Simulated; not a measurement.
# Be2Pd2, PBE0: a self-consistent calculation at fixed positions

Program: an electronic-structure code (development build), plane waves with its own PAW datasets. The cell is a crystal's, with a point defect. It was generated, and needn't be a real material.

## Input

Lengths are in Å, energies in eV and positions fractional. Keys for the starting density, mixing and convergence are left out.

```yaml
crystal:
  lattice:
    - [2.793439, 0.002539, -2.786725]
    - [0.002602, 2.791216, 6.3e-05]
    - [2.794028, 0.002665, 2.787315]
  atoms:
    - { symbol: Be, position: [0.960937, 0.026978, 0.058606] }
    - { symbol: Pd, position: [0.470143, 0.925823, 0.507868] }
    - { symbol: Be, position: [0.016389, 0.497528, 0.491781] }
    - { symbol: Pd, position: [0.494093, 0.487975, 0.009047] }
kpoints:
  mp_grid: { grid: [3, 5, 3], shift: [0, 0, 0] }
magnetization:
  spin_polarized: false
scf:
  occupations: { method: fermi_dirac }
hamiltonian:
  pseudopotentials: { kind: paw }
  xc: pbe0
basis:
  ecutwfc: 420
```

## Result

The hybrid ran on the mesh above. Its free energy and density were then corrected to a 5×6×5 mesh, by adding the change that a PBE run showed between the two meshes.

- Free energy: -14134.6064 eV per cell, -3533.6516 eV per atom (its zero depends on the PAW datasets)
- Valence electrons: 40
- k-points at the start of the run: 23
- Spin: not polarised

Electrons near each atom are the smooth valence density's integral over a sphere (radii in Å: Be 1.31, Pd 1.40). The spheres may overlap, only waves up to 11 Å⁻¹ are summed, and the values aren't ionic charges.

| Atom | Electrons |
|---|---|
| Be 1 | 2.10 |
| Pd 2 | 18.05 |
| Be 3 | 2.18 |
| Pd 4 | 18.02 |

Long-wave Fourier components of the smooth valence density, as its integral over the cell times exp(-iG·r), in electrons:

| h k l | d, Å | Re | Im |
|---|---|---|---|
| 0 0 1 | 3.947 | -0.08 | -0.54 |
| 1 0 0 | 3.946 | -25.6 | -2.97 |
| 1 0 1 | 2.794 | -0.11 | 1.73 |
| 0 1 0 | 2.791 | -1.15 | 4.02 |
| 1 0 -1 | 2.787 | -0.36 | 1.97 |
| 0 1 1 | 2.280 | -16.7 | -3.87 |
| 1 1 0 | 2.280 | 1.78 | -4.34 |
| 0 1 -1 | 2.277 | -16.2 | -5.56 |
| 1 -1 0 | 2.277 | 0.31 | 2.17 |
| 1 1 1 | 1.976 | 13.2 | 4.49 |
| 0 0 2 | 1.973 | 14.5 | -1.56 |
| 2 0 0 | 1.973 | 13.8 | 3.15 |
| 1 -1 1 | 1.973 | 14.1 | -3.01 |
| 1 -1 -1 | 1.972 | 14.3 | -1.50 |

This state isn't known to be the ground state.
